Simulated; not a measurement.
# Cs2Br2F7, PBE: a self-consistent calculation at fixed positions

Program: an electronic-structure code (development build), plane waves with its own PAW datasets. The cell is a crystal's, with a point defect. It was generated, and needn't be a real material.

## Input

Lengths are in Å, energies in eV and positions fractional. Keys for the starting density, mixing and convergence are left out.

```yaml
crystal:
  lattice:
    - [0.103078, 6.448707, 0.02745]
    - [5.425133, 0.083621, -0.081403]
    - [2.854688, 3.241384, -6.033186]
  atoms:
    - { symbol: Cs, position: [0.213626, 0.21806, 0.566883] }
    - { symbol: Cs, position: [0.783576, 0.7805, 0.433816] }
    - { symbol: Br, position: [0.495708, 0.001424, 0.99956] }
    - { symbol: Br, position: [0.005328, 0.499654, 0.999196] }
    - { symbol: F, position: [0.343622, 0.834575, 0.316518] }
    - { symbol: F, position: [0.651723, 0.156016, 0.693305] }
    - { symbol: F, position: [0.310366, 0.611671, 0.780262] }
    - { symbol: F, position: [0.917029, 0.613183, 0.777643] }
    - { symbol: F, position: [0.695375, 0.388514, 0.22026] }
    - { symbol: F, position: [0.080051, 0.390066, 0.222598] }
    - { symbol: F, position: [0.225311, 0.005421, 0.998448] }
kpoints:
  mp_grid: { grid: [3, 4, 3], shift: [0.5, 0.0, 0.0] }
magnetization:
  spin_polarized: false
scf:
  occupations: { method: gaussian, width: 0.1241 }
hamiltonian:
  pseudopotentials: { kind: paw }
  xc: pbe
total_charge: 2
basis:
  ecutwfc: 420
```

## Result

- Free energy: -22570.3651 eV per cell, -2051.8514 eV per atom (its zero depends on the PAW datasets)
- Energy extrapolated to zero smearing: -22570.3338 eV per cell
- Valence electrons: 79
- k-points at the start of the run: 19
- Spin: not polarised

Electrons near each atom are the smooth valence density's integral over a sphere (radii in Å: Cs 1.40, Br 1.40, F 0.96). The spheres may overlap, only waves up to 11 Å⁻¹ are summed, and the values aren't ionic charges.

| Atom | Electrons |
|---|---|
| Cs 1 | 6.65 |
| Cs 2 | 6.66 |
| Br 3 | 6.63 |
| Br 4 | 7.03 |
| F 5 | 6.61 |
| F 6 | 6.64 |
| F 7 | 6.65 |
| F 8 | 6.65 |
| F 9 | 6.64 |
| F 10 | 6.67 |
| F 11 | 6.66 |

Long-wave Fourier components of the smooth valence density, as its integral over the cell times exp(-iG·r), in electrons:

| h k l | d, Å | Re | Im |
|---|---|---|---|
| 0 0 1 | 6.004 | 4.51 | 0.26 |
| 1 0 0 | 5.701 | 3.04 | -6.64 |
| 1 0 1 | 5.658 | 3.09 | -6.79 |
| 0 1 1 | 4.998 | -3.49 | -0.11 |
| 0 1 0 | 4.886 | -4.26 | 0.08 |
| 1 1 1 | 4.215 | -17.7 | -6.05 |
| 1 -1 0 | 4.086 | -17.4 | -5.78 |
| 1 1 2 | 3.479 | -9.94 | -5.60 |
| 1 -1 -1 | 3.424 | -9.44 | -5.98 |
| 1 1 0 | 3.422 | -9.07 | -5.71 |
| 1 0 -1 | 3.414 | 3.31 | -5.12 |
| 1 0 2 | 3.387 | 4.15 | -6.55 |
| 1 -1 1 | 3.334 | -8.20 | -5.38 |
| 0 1 2 | 3.268 | 1.27 | 0.13 |

This state isn't known to be the ground state.
